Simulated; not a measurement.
# Tm2S4Li2, r2SCAN: a self-consistent calculation at fixed positions

Program: an electronic-structure code (development build), plane waves with its own PAW datasets. The cell is a known structure type with other elements put in, at an estimated volume. It was generated, and needn't be a real material.

## Input

Lengths are in Å, energies in eV and positions fractional. Keys for the starting density, mixing and convergence are left out.

```yaml
crystal:
  lattice:
    - [1.88041049, 3.25696596, 0.0]
    - [-1.88041049, 3.25696596, 0.0]
    - [0.0, -4.34261524, 12.7097622]
  atoms:
    - { symbol: Tm, position: [0.0, 0.0, 0.0], spin: 2.0 }
    - { symbol: Tm, position: [0.0, 0.0, 0.5], spin: -2.0 }
    - { symbol: S, position: [0.25716, 0.25716, 0.38574] }
    - { symbol: S, position: [0.25716, 0.25716, 0.88574] }
    - { symbol: S, position: [0.74284, 0.74284, 0.11426] }
    - { symbol: S, position: [0.74284, 0.74284, 0.61426] }
    - { symbol: Li, position: [0.5, 0.5, 0.25] }
    - { symbol: Li, position: [0.5, 0.5, 0.75] }
kpoints:
  mp_grid: { grid: [6, 6, 2], shift: [0.0, 0.0, 0.5] }
magnetization:
  spin_polarized: true
scf:
  occupations: { method: fermi_dirac }
hamiltonian:
  pseudopotentials: { kind: paw }
  xc: r2scan
basis:
  ecutwfc: 500
```

## Result

- Free energy: -29895.0968 eV per cell, -3736.8871 eV per atom (its zero depends on the PAW datasets)
- Energy extrapolated to zero smearing: -29895.0866 eV per cell
- Valence electrons: 76
- k-points at the start of the run: 21
- Spin: collinear
- Total spin moment of the cell: about 0.0 μB

Electrons near each atom are the smooth valence density's integral over a sphere (radii in Å: Tm 1.40, S 1.32, Li 1.40). The spheres may overlap, only waves up to 11 Å⁻¹ are summed, and the values aren't ionic charges. The spin moments are the program's own, from other spheres that don't overlap.

| Atom | Electrons | Spin moment, μB |
|---|---|---|
| Tm 1 | 20.91 | 1.89 |
| Tm 2 | 20.91 | -1.89 |
| S 3 | 5.52 | -0.03 |
| S 4 | 5.52 | 0.03 |
| S 5 | 5.52 | 0.03 |
| S 6 | 5.52 | -0.03 |
| Li 7 | 2.45 | 0.00 |
| Li 8 | 2.45 | 0.00 |

Long-wave Fourier components of the smooth valence density, as its integral over the cell times exp(-iG·r), in electrons:

| h k l | d, Å | Re | Im |
|---|---|---|---|
| 0 0 2 | 6.355 | 38.9 | 0.00 |
| 0 1 0 | 3.211 | 28.1 | 0.00 |
| 1 0 0 | 3.211 | 28.1 | 0.00 |
| 1 1 -2 | 3.211 | 28.1 | 0.00 |
| 0 0 4 | 3.177 | 24.6 | 0.00 |
| 1 0 -2 | 3.082 | 24.1 | 0.00 |
| 1 1 0 | 3.082 | 24.1 | 0.00 |
| 0 1 -2 | 3.082 | 24.1 | 0.00 |
| 0 1 2 | 2.689 | 41.2 | 0.00 |
| 1 0 2 | 2.689 | 41.2 | 0.00 |
| 1 1 -4 | 2.689 | 41.1 | 0.00 |
| 1 0 -4 | 2.477 | 22.5 | 0.00 |
| 1 1 2 | 2.477 | 22.6 | 0.00 |
| 0 1 -4 | 2.477 | 22.5 | 0.00 |

This state isn't known to be the ground state. An open f shell has many self-consistent states, and a run often ends in a higher one.
